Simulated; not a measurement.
# Ir16Ge16Sn, a composed functional: a self-consistent calculation at fixed positions

Program: an electronic-structure code (development build), plane waves with its own PAW datasets. The cell is a crystal's, with a point defect. It was generated, and needn't be a real material.

## Input

Lengths are in Å, energies in eV and positions fractional. Keys for the starting density, mixing and convergence are left out.

```yaml
crystal:
  lattice:
    - [12.982929, -0.107314, 0.2591]
    - [0.02405, 5.669016, 3.579524]
    - [0.119917, -5.616149, 3.494527]
  atoms:
    - { symbol: Ir, position: [0.093809, 0.117645, 0.118573] }
    - { symbol: Ir, position: [0.096585, 0.60892, 0.610229] }
    - { symbol: Ir, position: [0.598433, 0.141887, 0.133745] }
    - { symbol: Ir, position: [0.593214, 0.627687, 0.608266] }
    - { symbol: Ir, position: [0.400505, 0.375362, 0.372434] }
    - { symbol: Ir, position: [0.398852, 0.858598, 0.871593] }
    - { symbol: Ir, position: [0.901521, 0.365539, 0.379745] }
    - { symbol: Ir, position: [0.904658, 0.874684, 0.889626] }
    - { symbol: Ir, position: [0.351009, 0.627666, 0.133365] }
    - { symbol: Ir, position: [0.331495, 0.118666, 0.631771] }
    - { symbol: Ir, position: [0.837535, 0.608969, 0.122785] }
    - { symbol: Ir, position: [0.843258, 0.13806, 0.643371] }
    - { symbol: Ir, position: [0.157199, 0.866566, 0.364424] }
    - { symbol: Ir, position: [0.15127, 0.374769, 0.858083] }
    - { symbol: Ir, position: [0.66046, 0.869167, 0.347344] }
    - { symbol: Ir, position: [0.646127, 0.384232, 0.862282] }
    - { symbol: Ge, position: [0.295517, 0.224137, 0.049285] }
    - { symbol: Ge, position: [0.300506, 0.724589, 0.53254] }
    - { symbol: Ge, position: [0.798215, 0.221821, 0.031386] }
    - { symbol: Ge, position: [0.787986, 0.704544, 0.53635] }
    - { symbol: Ge, position: [0.208019, 0.298486, 0.460232] }
    - { symbol: Ge, position: [0.193313, 0.78932, 0.974801] }
    - { symbol: Ge, position: [0.703139, 0.271107, 0.473593] }
    - { symbol: Ge, position: [0.702403, 0.756638, 0.954109] }
    - { symbol: Ge, position: [0.043676, 0.530239, 0.212007] }
    - { symbol: Ge, position: [0.048588, 0.0076, 0.718332] }
    - { symbol: Ge, position: [0.537558, 0.544813, 0.229598] }
    - { symbol: Ge, position: [0.541916, 0.02921, 0.722492] }
    - { symbol: Ge, position: [0.456726, 0.956649, 0.278453] }
    - { symbol: Ge, position: [0.451077, 0.47774, 0.792176] }
    - { symbol: Ge, position: [0.963093, 0.962748, 0.272678] }
    - { symbol: Ge, position: [0.950919, 0.469678, 0.798582] }
    - { symbol: Sn, position: [0.960863, 0.72879, 0.489377] }
kpoints:
  mp_grid: { grid: [2, 3, 3], shift: [0.0, 0.5, 0.0] }
magnetization:
  spin_polarized: false
scf:
  occupations: { method: fermi_dirac }
  lower_state_search: "off"
hamiltonian:
  pseudopotentials: { kind: paw }
  xc: { exchange: { pbe: 0.3, b88: 0.7 }, correlation: lyp }
basis:
  ecutwfc: 420
```

## Result

- Free energy: -266040.3276 eV per cell, -8061.8281 eV per atom (its zero depends on the PAW datasets)
- Energy extrapolated to zero smearing: -266040.1089 eV per cell
- Valence electrons: 510
- k-points at the start of the run: 10
- Spin: not polarised

Electrons near each atom are the smooth valence density's integral over a sphere (radii in Å: Ir 1.40, Ge 1.40, Sn 1.40). The spheres may overlap, only waves up to 11 Å⁻¹ are summed, and the values aren't ionic charges.

| Atom | Electrons |
|---|---|
| Ir 1 | 16.26 |
| Ir 2 | 16.62 |
| Ir 3 | 16.07 |
| Ir 4 | 16.18 |
| Ir 5 | 16.21 |
| Ir 6 | 16.17 |
| Ir 7 | 16.42 |
| Ir 8 | 16.35 |
| Ir 9 | 16.22 |
| Ir 10 | 16.09 |
| Ir 11 | 16.26 |
| Ir 12 | 16.17 |
| Ir 13 | 16.20 |
| Ir 14 | 16.11 |
| Ir 15 | 16.16 |
| Ir 16 | 16.16 |
| Ge 17 | 13.30 |
| Ge 18 | 13.46 |
| Ge 19 | 13.39 |
| Ge 20 | 13.53 |
| Ge 21 | 13.41 |
| Ge 22 | 13.39 |
| Ge 23 | 13.41 |
| Ge 24 | 13.40 |
| Ge 25 | 14.01 |
| Ge 26 | 13.74 |
| Ge 27 | 13.38 |
| Ge 28 | 13.14 |
| Ge 29 | 13.20 |
| Ge 30 | 13.33 |
| Ge 31 | 13.43 |
| Ge 32 | 13.38 |
| Sn 33 | 14.17 |

Long-wave Fourier components of the smooth valence density, as the integral over the cell of the density times exp(-iG·r), in electrons:

| h k l | d, Å | Re | Im |
|---|---|---|---|
| 1 0 0 | 12.973 | 12.6 | 1.60 |
| 2 0 0 | 6.487 | 8.06 | 4.26 |
| 0 1 0 | 6.033 | -9.54 | 16.0 |
| 0 0 1 | 5.949 | -8.82 | -4.15 |
| 0 1 -1 | 5.641 | 2.52 | -8.84 |
| 1 1 0 | 5.524 | 1.94 | 2.25 |
| 1 0 1 | 5.498 | -8.22 | 1.43 |
| 1 -1 0 | 5.418 | 2.04 | -11.2 |
| 1 0 -1 | 5.321 | -5.20 | -1.13 |
| 1 -1 1 | 5.206 | 3.94 | 5.23 |
| 1 1 -1 | 5.141 | 2.43 | -11.0 |
| 2 0 1 | 4.482 | -3.57 | -3.97 |
| 2 1 0 | 4.474 | -3.63 | 10.6 |
| 2 -1 0 | 4.363 | 1.28 | -17.1 |

This state isn't known to be the ground state.
